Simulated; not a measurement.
# Pb2V2O6, PBE +U: a self-consistent calculation at fixed positions

Program: an electronic-structure code (development build), plane waves with its own PAW datasets. The cell matches entry 4004042 of the Crystallography Open Database, at 0.979 times its volume per atom.

## Input

Lengths are in Å, energies in eV and positions fractional. Keys for the starting density, mixing and convergence are left out.

```yaml
crystal:
  lattice:
    - [3.77638927, 0.0, 0.0]
    - [0.0, 3.77638927, 0.0]
    - [0.0, 0.0, 9.28592808]
  atoms:
    - { symbol: Pb, position: [0.0, 0.0, 0.0] }
    - { symbol: Pb, position: [0.0, 0.0, 0.5] }
    - { symbol: V, position: [0.5, 0.5, 0.2834], spin: 2.0 }
    - { symbol: V, position: [0.5, 0.5, 0.7834], spin: 2.0 }
    - { symbol: O, position: [0.5, 0.5, 0.1051] }
    - { symbol: O, position: [0.5, 0.5, 0.6051] }
    - { symbol: O, position: [0.5, 0.0, 0.34445] }
    - { symbol: O, position: [0.5, 0.0, 0.84445] }
    - { symbol: O, position: [0.0, 0.5, 0.34445] }
    - { symbol: O, position: [0.0, 0.5, 0.84445] }
kpoints:
  mp_grid: { grid: [5, 5, 2], shift: [0.5, 0.5, 0.5] }
magnetization:
  spin_polarized: true
scf:
  occupations: { method: gaussian, width: 0.0512 }
  lower_state_search: "off"
hamiltonian:
  pseudopotentials: { kind: paw }
  xc: pbe
  hubbard:
    projectors: all-electron-ortho-atomic
    sites: [{ species: V, l: d, u_eff: 5.46 }]
basis:
  ecutwfc: 420
```

## Result

- Free energy: -33036.9343 eV per cell, -3303.6934 eV per atom (its zero depends on the PAW datasets)
- Energy extrapolated to zero smearing: -33036.9343 eV per cell
- Valence electrons: 90
- k-points at the start of the run: 6
- Spin: collinear
- Total spin moment of the cell: about 2.0 μB

Electrons near each atom are the smooth valence density's integral over a sphere (radii in Å: Pb 1.40, V 1.40, O 0.95). The spheres may overlap, only waves up to 11 Å⁻¹ are summed, and the values aren't ionic charges. The spin moments are the program's own, from other spheres that don't overlap.

| Atom | Electrons | Spin moment, μB |
|---|---|---|
| Pb 1 | 11.96 | 0.00 |
| Pb 2 | 11.96 | 0.00 |
| V 3 | 13.45 | 0.75 |
| V 4 | 13.45 | 0.75 |
| O 5 | 5.73 | -0.09 |
| O 6 | 5.73 | -0.09 |
| O 7 | 5.74 | -0.01 |
| O 8 | 5.74 | -0.01 |
| O 9 | 5.74 | -0.01 |
| O 10 | 5.74 | -0.01 |

Long-wave Fourier components of the smooth valence density, as its integral over the cell times exp(-iG·r), in electrons:

| h k l | d, Å | Re | Im |
|---|---|---|---|
| 0 0 2 | 4.643 | -3.65 | 17.8 |
| 0 1 0 | 3.776 | -10.4 | 0.00 |
| 1 0 0 | 3.776 | -10.4 | 0.00 |
| 0 1 2 | 2.930 | 27.1 | 2.00 |
| 0 1 -2 | 2.930 | 27.1 | -2.00 |
| 1 0 2 | 2.930 | 27.1 | 2.00 |
| 1 0 -2 | 2.930 | 27.1 | -2.00 |
| 1 1 0 | 2.670 | 19.7 | 0.00 |
| 1 -1 0 | 2.670 | 19.7 | 0.00 |
| 0 0 4 | 2.321 | 2.89 | -23.8 |
| 1 1 2 | 2.315 | 6.01 | -15.3 |
| 1 1 -2 | 2.315 | 6.01 | 15.3 |
| 1 -1 2 | 2.315 | 6.01 | -15.3 |
| 1 -1 -2 | 2.315 | 6.01 | 15.3 |

This state isn't known to be the ground state.
